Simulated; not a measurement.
# Ag2Ti4S8, r2SCAN: a self-consistent calculation at fixed positions

Program: an electronic-structure code (development build), plane waves with its own PAW datasets. The cell is a known structure type with other elements put in, at an estimated volume. It was generated, and needn't be a real material.

## Input

Lengths are in Å, energies in eV and positions fractional. Keys for the starting density, mixing and convergence are left out.

```yaml
crystal:
  lattice:
    - [0.0, 5.06265, 5.06265]
    - [5.06265, 0.0, 5.06265]
    - [5.06265, 5.06265, 0.0]
  atoms:
    - { symbol: Ag, position: [0.125, 0.125, 0.125] }
    - { symbol: Ag, position: [0.875, 0.875, 0.875] }
    - { symbol: Ti, position: [0.5, 0.5, 0.5] }
    - { symbol: Ti, position: [0.0, 0.5, 0.5] }
    - { symbol: Ti, position: [0.5, 0.5, 0.0] }
    - { symbol: Ti, position: [0.5, 0.0, 0.5] }
    - { symbol: S, position: [0.25525, 0.25525, 0.25525] }
    - { symbol: S, position: [0.26575, 0.74475, 0.74475] }
    - { symbol: S, position: [0.25525, 0.25525, 0.73425] }
    - { symbol: S, position: [0.74475, 0.26575, 0.74475] }
    - { symbol: S, position: [0.73425, 0.25525, 0.25525] }
    - { symbol: S, position: [0.74475, 0.74475, 0.74475] }
    - { symbol: S, position: [0.25525, 0.73425, 0.25525] }
    - { symbol: S, position: [0.74475, 0.74475, 0.26575] }
kpoints:
  mp_grid: { grid: [3, 3, 3], shift: [0.0, 0.0, 0.0] }
magnetization:
  spin_polarized: false
scf:
  occupations: { method: fermi_dirac }
  lower_state_search: "off"
hamiltonian:
  pseudopotentials: { kind: paw }
  xc: r2scan
basis:
  ecutwfc: 500
```

## Result

- Free energy: -32488.7587 eV per cell, -2320.6256 eV per atom (its zero depends on the PAW datasets)
- Energy extrapolated to zero smearing: -32488.6369 eV per cell
- Valence electrons: 134
- k-points at the start of the run: 4
- Spin: not polarised

Electrons near each atom are the smooth valence density's integral over a sphere (radii in Å: Ag 1.40, Ti 1.40, S 1.32). The spheres may overlap, only waves up to 11 Å⁻¹ are summed, and the values aren't ionic charges.

| Atom | Electrons |
|---|---|
| Ag 1 | 18.55 |
| Ag 2 | 18.55 |
| Ti 3 | 10.88 |
| Ti 4 | 10.88 |
| Ti 5 | 10.88 |
| Ti 6 | 10.88 |
| S 7 | 5.56 |
| S 8 | 5.56 |
| S 9 | 5.56 |
| S 10 | 5.56 |
| S 11 | 5.56 |
| S 12 | 5.56 |
| S 13 | 5.56 |
| S 14 | 5.56 |

Long-wave Fourier components of the smooth valence density, as its integral over the cell times exp(-iG·r), in electrons:

| h k l | d, Å | Re | Im |
|---|---|---|---|
| 0 0 1 | 5.846 | 1.55 | 0.00 |
| 0 1 0 | 5.846 | 1.55 | 0.00 |
| 1 0 0 | 5.846 | 1.55 | 0.00 |
| 1 1 1 | 5.846 | -1.55 | 0.00 |
| 0 1 -1 | 3.580 | 28.2 | 0.00 |
| 1 0 -1 | 3.580 | 28.2 | 0.00 |
| 1 1 2 | 3.580 | -28.2 | 0.00 |
| 1 2 1 | 3.580 | -28.2 | 0.00 |
| 1 -1 0 | 3.580 | 28.2 | 0.00 |
| 2 1 1 | 3.580 | -28.2 | 0.00 |
| 0 1 2 | 3.053 | -32.2 | 0.00 |
| 0 2 1 | 3.053 | -32.2 | 0.00 |
| 1 0 2 | 3.053 | -32.2 | 0.00 |
| 1 1 -1 | 3.053 | 32.2 | 0.00 |

This state isn't known to be the ground state.
